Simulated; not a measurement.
# Ga4Sr4Sn4, PBE with spin-orbit coupling: a self-consistent calculation at fixed positions

Program: an electronic-structure code (development build), plane waves with its own PAW datasets. The cell matches entry 1539879 of the Crystallography Open Database, at 1.016 times its volume per atom.

## Input

Lengths are in Å, energies in eV and positions fractional. Keys for the starting density, mixing and convergence are left out.

```yaml
crystal:
  lattice:
    - [4.575372, 0.0, 0.0]
    - [-2.287686, 3.962391, 0.0]
    - [0.0, 0.0, 18.759831]
  atoms:
    - { symbol: Ga, position: [0.3333, 0.6667, 0.1617] }
    - { symbol: Ga, position: [0.6666, 0.3333, 0.6617] }
    - { symbol: Ga, position: [0.3333, 0.6667, 0.3383] }
    - { symbol: Ga, position: [0.6667, 0.3334, 0.8383] }
    - { symbol: Sr, position: [0.0, 0.0, 0.0] }
    - { symbol: Sr, position: [0.0, 0.0, 0.5] }
    - { symbol: Sn, position: [0.3333, 0.6667, 0.6162] }
    - { symbol: Sn, position: [0.6666, 0.3333, 0.1162] }
    - { symbol: Sn, position: [0.3333, 0.6667, 0.8838] }
    - { symbol: Sn, position: [0.6667, 0.3334, 0.3838] }
    - { symbol: Sr, position: [0.0, 0.0, 0.25] }
    - { symbol: Sr, position: [0.0, 0.0, 0.75] }
kpoints:
  mp_grid: { grid: [5, 5, 1], shift: [0.0, 0.0, 0.5] }
magnetization:
  noncollinear: true
  spin_orbit: true
scf:
  occupations: { method: fermi_dirac }
hamiltonian:
  pseudopotentials: { kind: paw_fr }
  xc: pbe
basis:
  ecutwfc: 420
```

## Result

- Free energy: -53423.6623 eV per cell, -4451.9719 eV per atom (its zero depends on the PAW datasets)
- Energy extrapolated to zero smearing: -53423.6188 eV per cell
- Valence electrons: 148
- k-points at the start of the run: 9
- Spin: spinor wavefunctions, with every site's spin moment under 0.01 μB

Electrons near each atom are the smooth valence density's integral over a sphere (radii in Å: Ga 1.40, Sr 1.40, Sn 1.40). The spheres may overlap, only waves up to 11 Å⁻¹ are summed, and the values aren't ionic charges.

| Atom | Electrons |
|---|---|
| Ga 1 | 11.95 |
| Ga 2 | 11.95 |
| Ga 3 | 11.95 |
| Ga 4 | 11.95 |
| Sr 5 | 8.00 |
| Sr 6 | 8.00 |
| Sn 7 | 12.33 |
| Sn 8 | 12.33 |
| Sn 9 | 12.33 |
| Sn 10 | 12.33 |
| Sr 11 | 8.15 |
| Sr 12 | 8.15 |

Long-wave Fourier components of the smooth valence density, as its integral over the cell times exp(-iG·r), in electrons:

| h k l | d, Å | Re | Im |
|---|---|---|---|
| 0 0 2 | 9.380 | -16.4 | 0.00 |
| 0 0 4 | 4.690 | -41.5 | 0.00 |
| 0 1 0 | 3.962 | -16.7 | 0.01 |
| 1 0 0 | 3.962 | -16.7 | -0.01 |
| 1 -1 0 | 3.962 | -16.7 | -0.01 |
| 1 0 1 | 3.877 | -7.41 | 0.00 |
| 1 0 -1 | 3.877 | 7.40 | 0.00 |
| 0 1 1 | 3.877 | 7.41 | 0.00 |
| 0 1 -1 | 3.877 | -7.40 | 0.00 |
| 1 -1 1 | 3.877 | 7.40 | 0.00 |
| 1 -1 -1 | 3.877 | -7.40 | 0.00 |
| 0 1 2 | 3.650 | 6.70 | -0.01 |
| 0 1 -2 | 3.650 | 6.72 | 0.01 |
| 1 0 2 | 3.650 | 6.70 | 0.01 |

This state isn't known to be the ground state.
